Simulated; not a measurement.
# Pd2Cu2S10Cs2, r2SCAN: a self-consistent calculation at fixed positions

Program: an electronic-structure code (development build), plane waves with its own PAW datasets. The cell is a known structure type with other elements put in, at an estimated volume. It was generated, and needn't be a real material.

## Input

Lengths are in Å, energies in eV and positions fractional. Keys for the starting density, mixing and convergence are left out.

```yaml
crystal:
  lattice:
    - [6.050195, 0.0, 0.0]
    - [0.0, 7.031308, 0.0]
    - [-1.850684, 0.0, 8.502241]
  atoms:
    - { symbol: Pd, position: [0.5, 0.0, 0.5] }
    - { symbol: Pd, position: [0.5, 0.5, 0.5] }
    - { symbol: Cu, position: [0.1108, 0.25, 0.6099] }
    - { symbol: Cu, position: [0.8892, 0.75, 0.3901] }
    - { symbol: S, position: [0.724, 0.25, 0.6359] }
    - { symbol: S, position: [0.276, 0.75, 0.3641] }
    - { symbol: S, position: [0.7088, 0.25, 0.8933] }
    - { symbol: S, position: [0.2912, 0.75, 0.1067] }
    - { symbol: S, position: [0.0432, 0.75, 0.6597] }
    - { symbol: S, position: [0.9568, 0.25, 0.3403] }
    - { symbol: S, position: [0.3115, 0.9874, 0.7129] }
    - { symbol: S, position: [0.6885, 0.4874, 0.2871] }
    - { symbol: S, position: [0.6885, 0.0126, 0.2871] }
    - { symbol: S, position: [0.3115, 0.5126, 0.7129] }
    - { symbol: Cs, position: [0.2553, 0.25, 0.0493] }
    - { symbol: Cs, position: [0.7447, 0.75, 0.9507] }
kpoints:
  mp_grid: { grid: [3, 3, 2], shift: [0.0, 0.5, 0.5] }
magnetization:
  spin_polarized: false
scf:
  occupations: { method: gaussian, width: 0.0532 }
  lower_state_search: "off"
hamiltonian:
  pseudopotentials: { kind: paw }
  xc: r2scan
basis:
  ecutwfc: 500
```

## Result

- Free energy: -47671.1163 eV per cell, -2979.4448 eV per atom (its zero depends on the PAW datasets)
- Energy extrapolated to zero smearing: -47671.1163 eV per cell
- Valence electrons: 152
- k-points at the start of the run: 6
- Spin: not polarised

Electrons near each atom are the smooth valence density's integral over a sphere (radii in Å: Pd 1.40, Cu 1.40, S 1.32, Cs 1.40). The spheres may overlap, only waves up to 11 Å⁻¹ are summed, and the values aren't ionic charges.

| Atom | Electrons |
|---|---|
| Pd 1 | 17.44 |
| Pd 2 | 17.44 |
| Cu 3 | 18.71 |
| Cu 4 | 18.71 |
| S 5 | 5.38 |
| S 6 | 5.38 |
| S 7 | 5.20 |
| S 8 | 5.20 |
| S 9 | 5.23 |
| S 10 | 5.23 |
| S 11 | 5.30 |
| S 12 | 5.30 |
| S 13 | 5.30 |
| S 14 | 5.30 |
| Cs 15 | 6.73 |
| Cs 16 | 6.73 |

Long-wave Fourier components of the smooth valence density, as its integral over the cell times exp(-iG·r), in electrons:

| h k l | d, Å | Re | Im |
|---|---|---|---|
| 0 0 1 | 8.502 | -56.6 | 0.00 |
| 1 0 0 | 5.912 | -7.47 | 0.00 |
| 1 0 -1 | 5.425 | -10.5 | 0.00 |
| 0 1 1 | 5.418 | 21.9 | 0.00 |
| 0 1 -1 | 5.418 | -21.9 | 0.00 |
| 1 1 0 | 4.525 | -12.6 | 0.00 |
| 1 -1 0 | 4.525 | 12.6 | 0.00 |
| 1 0 1 | 4.432 | 21.3 | 0.00 |
| 1 1 -1 | 4.295 | -1.84 | 0.00 |
| 1 -1 -1 | 4.295 | 1.84 | 0.00 |
| 0 0 2 | 4.251 | 26.6 | 0.00 |
| 1 0 -2 | 3.863 | 11.8 | 0.00 |
| 1 1 1 | 3.749 | 15.8 | 0.00 |
| 1 -1 1 | 3.749 | -15.8 | 0.00 |

This state isn't known to be the ground state.
